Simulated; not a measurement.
# GdSn, a composed functional: a self-consistent calculation at fixed positions

Program: an electronic-structure code (development build), plane waves with its own PAW datasets. The cell is a known structure type with other elements put in, at an estimated volume. It was generated, and needn't be a real material.

## Input

Lengths are in Å, energies in eV and positions fractional. Keys for the starting density, mixing and convergence are left out.

```yaml
crystal:
  lattice:
    - [3.809048, 0.0, 0.0]
    - [0.0, 3.809048, 0.0]
    - [0.0, 0.0, 3.809048]
  atoms:
    - { symbol: Gd, position: [0.0, 0.0, 0.0] }
    - { symbol: Sn, position: [0.5, 0.5, 0.5] }
kpoints:
  mp_grid: { grid: [5, 5, 5], shift: [0.0, 0.0, 0.0] }
magnetization:
  spin_polarized: false
scf:
  occupations: { method: fermi_dirac }
  lower_state_search: standard
hamiltonian:
  pseudopotentials: { kind: paw }
  xc: { exchange: r2scan, correlation: pbesol }
basis:
  ecutwfc: 500
```

## Result

- Free energy: -15398.9889 eV per cell, -7699.4945 eV per atom (its zero depends on the PAW datasets)
- Energy extrapolated to zero smearing: -15398.9717 eV per cell
- Valence electrons: 32
- k-points at the start of the run: 63 (the crystal's symmetry wasn't imposed)
- Spin: not polarised

Electrons near each atom are the smooth valence density's integral over a sphere (radii in Å: Gd 1.40, Sn 1.40). The spheres may overlap, only waves up to 11 Å⁻¹ are summed, and the values aren't ionic charges.

| Atom | Electrons |
|---|---|
| Gd 1 | 15.86 |
| Sn 2 | 12.33 |

Long-wave Fourier components of the smooth valence density, as its integral over the cell times exp(-iG·r), in electrons:

| h k l | d, Å | Re | Im |
|---|---|---|---|
| 0 0 1 | 3.809 | 2.68 | 0.00 |
| 0 1 0 | 3.809 | 2.68 | 0.00 |
| 1 0 0 | 3.809 | 2.68 | 0.00 |
| 0 1 1 | 2.693 | 17.0 | 0.00 |
| 0 1 -1 | 2.693 | 17.0 | 0.00 |
| 1 0 1 | 2.693 | 17.0 | 0.00 |
| 1 0 -1 | 2.693 | 17.0 | 0.00 |
| 1 1 0 | 2.693 | 17.0 | 0.00 |
| 1 -1 0 | 2.693 | 17.0 | 0.00 |
| 1 1 1 | 2.199 | 1.93 | 0.00 |
| 1 1 -1 | 2.199 | 1.93 | 0.00 |
| 1 -1 1 | 2.199 | 1.93 | 0.00 |
| 1 -1 -1 | 2.199 | 1.93 | 0.00 |
| 0 0 2 | 1.905 | 11.0 | 0.00 |

This state isn't known to be the ground state.
